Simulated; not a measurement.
# C2H5Cl, r2SCAN: a self-consistent calculation at fixed positions

Program: an electronic-structure code (development build), plane waves with its own PAW datasets. The system is an isolated atom, molecule or cluster in a periodic box.

## Input

Lengths are in Å, energies in eV and positions fractional. Keys for the starting density, mixing and convergence are left out.

```yaml
crystal:
  lattice:
    - [14.873694, 0.0, 0.0]
    - [0.0, 14.299854, 0.0]
    - [0.0, 0.0, 14.485332]
  atoms:
    - { symbol: C, position: [0.543836779, 0.471895283, 0.464520774] }
    - { symbol: C, position: [0.498853788, 0.528230417, 0.531430988] }
    - { symbol: H, position: [0.515621323, 0.463329881, 0.401254027] }
    - { symbol: H, position: [0.554633633, 0.406458546, 0.491150135] }
    - { symbol: H, position: [0.609222976, 0.497888302, 0.45718393] }
    - { symbol: H, position: [0.527375719, 0.541442909, 0.598745973] }
    - { symbol: Cl, position: [0.390777024, 0.472951348, 0.556111715] }
    - { symbol: H, position: [0.487470849, 0.593541454, 0.503934526] }
kpoints:
  mp_grid: { grid: [1, 1, 1], shift: [0.0, 0.0, 0.0] }
magnetization:
  spin_polarized: false
scf:
  occupations: { method: fermi_dirac, width: 0.0111 }
  lower_state_search: "off"
hamiltonian:
  pseudopotentials: { kind: paw }
  xc: r2scan
basis:
  ecutwfc: 500
```

## Result

- Free energy: -1667.8835 eV per cell, -208.4854 eV per atom (its zero depends on the PAW datasets)
- Energy extrapolated to zero smearing: -1667.8835 eV per cell
- Valence electrons: 20
- k-points at the start of the run: 1
- Spin: not polarised

Electrons near each atom are the smooth valence density's integral over a sphere (radii in Å: C 1.06, H 0.66, Cl 1.28). The spheres may overlap, only waves up to 11 Å⁻¹ are summed, and the values aren't ionic charges.

| Atom | Electrons |
|---|---|
| C 1 | 5.01 |
| C 2 | 4.68 |
| H 3 | 0.98 |
| H 4 | 0.97 |
| H 5 | 0.94 |
| H 6 | 0.90 |
| Cl 7 | 6.32 |
| H 8 | 0.97 |

Long-wave Fourier components of the smooth valence density, as its integral over the cell times exp(-iG·r), in electrons:

| h k l | d, Å | Re | Im |
|---|---|---|---|
| 1 0 0 | 14.874 | -17.5 | -2.30 |
| 0 0 1 | 14.485 | -18.5 | 2.00 |
| 0 1 0 | 14.300 | -18.9 | -1.20 |
| 1 0 1 | 10.377 | 18.1 | 0.52 |
| 1 0 -1 | 10.377 | 14.4 | 3.52 |
| 1 1 0 | 10.308 | 16.2 | 3.05 |
| 1 -1 0 | 10.308 | 16.8 | 1.34 |
| 0 1 1 | 10.177 | 17.3 | -0.81 |
| 0 1 -1 | 10.177 | 17.7 | 2.98 |
| 1 1 1 | 8.399 | -16.6 | -1.61 |
| 1 1 -1 | 8.399 | -13.5 | -3.81 |
| 1 -1 1 | 8.399 | -17.6 | 0.58 |
| 1 -1 -1 | 8.399 | -13.5 | -2.90 |
| 2 0 0 | 7.437 | 11.5 | 2.60 |

This state isn't known to be the ground state.
